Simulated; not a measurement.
# Mn4Si4, a composed functional: a self-consistent calculation at fixed positions

Program: an electronic-structure code (development build), plane waves with its own PAW datasets. The cell is strained, with displaced atoms. It was generated, and needn't be a real material.

## Input

Lengths are in Å, energies in eV and positions fractional. Keys for the starting density, mixing and convergence are left out.

```yaml
crystal:
  lattice:
    - [4.645042, -0.128169, 0.00867]
    - [-0.128169, 4.469587, 0.069763]
    - [0.00867, 0.069763, 4.629786]
  atoms:
    - { symbol: Mn, position: [0.154335, 0.125702, 0.139768] }
    - { symbol: Mn, position: [0.381062, 0.883286, 0.624019] }
    - { symbol: Mn, position: [0.626027, 0.358748, 0.849637] }
    - { symbol: Mn, position: [0.850619, 0.649037, 0.364272] }
    - { symbol: Si, position: [0.857747, 0.843814, 0.842649] }
    - { symbol: Si, position: [0.662291, 0.158747, 0.362617] }
    - { symbol: Si, position: [0.337108, 0.662839, 0.159376] }
    - { symbol: Si, position: [0.151131, 0.351014, 0.65892] }
kpoints:
  mp_grid: { grid: [4, 4, 4], shift: [0.5, 0.5, 0.5] }
magnetization:
  spin_polarized: false
scf:
  occupations: { method: fermi_dirac }
  lower_state_search: "off"
hamiltonian:
  pseudopotentials: { kind: paw }
  xc:
    exchange: { pbe: { weight: 1.0, kappa: 1.264, mu: 0.174 } }
    correlation: pbe
basis:
  ecutwfc: 420
```

## Result

- Free energy: -18062.8315 eV per cell, -2257.8539 eV per atom (its zero depends on the PAW datasets)
- Energy extrapolated to zero smearing: -18062.6642 eV per cell
- Valence electrons: 76
- k-points at the start of the run: 32
- Spin: not polarised

Electrons near each atom are the smooth valence density's integral over a sphere (radii in Å: Mn 1.40, Si 1.40). The spheres may overlap, only waves up to 11 Å⁻¹ are summed, and the values aren't ionic charges.

| Atom | Electrons |
|---|---|
| Mn 1 | 15.12 |
| Mn 2 | 15.24 |
| Mn 3 | 15.03 |
| Mn 4 | 15.11 |
| Si 5 | 3.84 |
| Si 6 | 4.07 |
| Si 7 | 3.81 |
| Si 8 | 3.80 |

Long-wave Fourier components of the smooth valence density, as its integral over the cell times exp(-iG·r), in electrons:

| h k l | d, Å | Re | Im |
|---|---|---|---|
| 1 0 0 | 4.639 | -3.21 | 0.10 |
| 0 0 1 | 4.628 | -2.12 | 0.03 |
| 0 1 0 | 4.463 | 2.81 | -0.05 |
| 1 -1 0 | 3.311 | 1.72 | -21.3 |
| 1 0 1 | 3.285 | -0.37 | -21.2 |
| 1 0 -1 | 3.268 | 2.54 | 17.2 |
| 0 1 1 | 3.263 | 1.84 | -19.5 |
| 0 1 -1 | 3.164 | -3.11 | -17.4 |
| 1 1 0 | 3.129 | -2.92 | -18.0 |
| 1 -1 -1 | 2.718 | 11.6 | 14.9 |
| 1 -1 1 | 2.668 | 10.7 | -16.1 |
| 1 1 1 | 2.623 | 10.4 | 15.3 |
| 1 1 -1 | 2.563 | 12.8 | -12.7 |
| 2 0 0 | 2.320 | -5.59 | 0.18 |

This state isn't known to be the ground state.
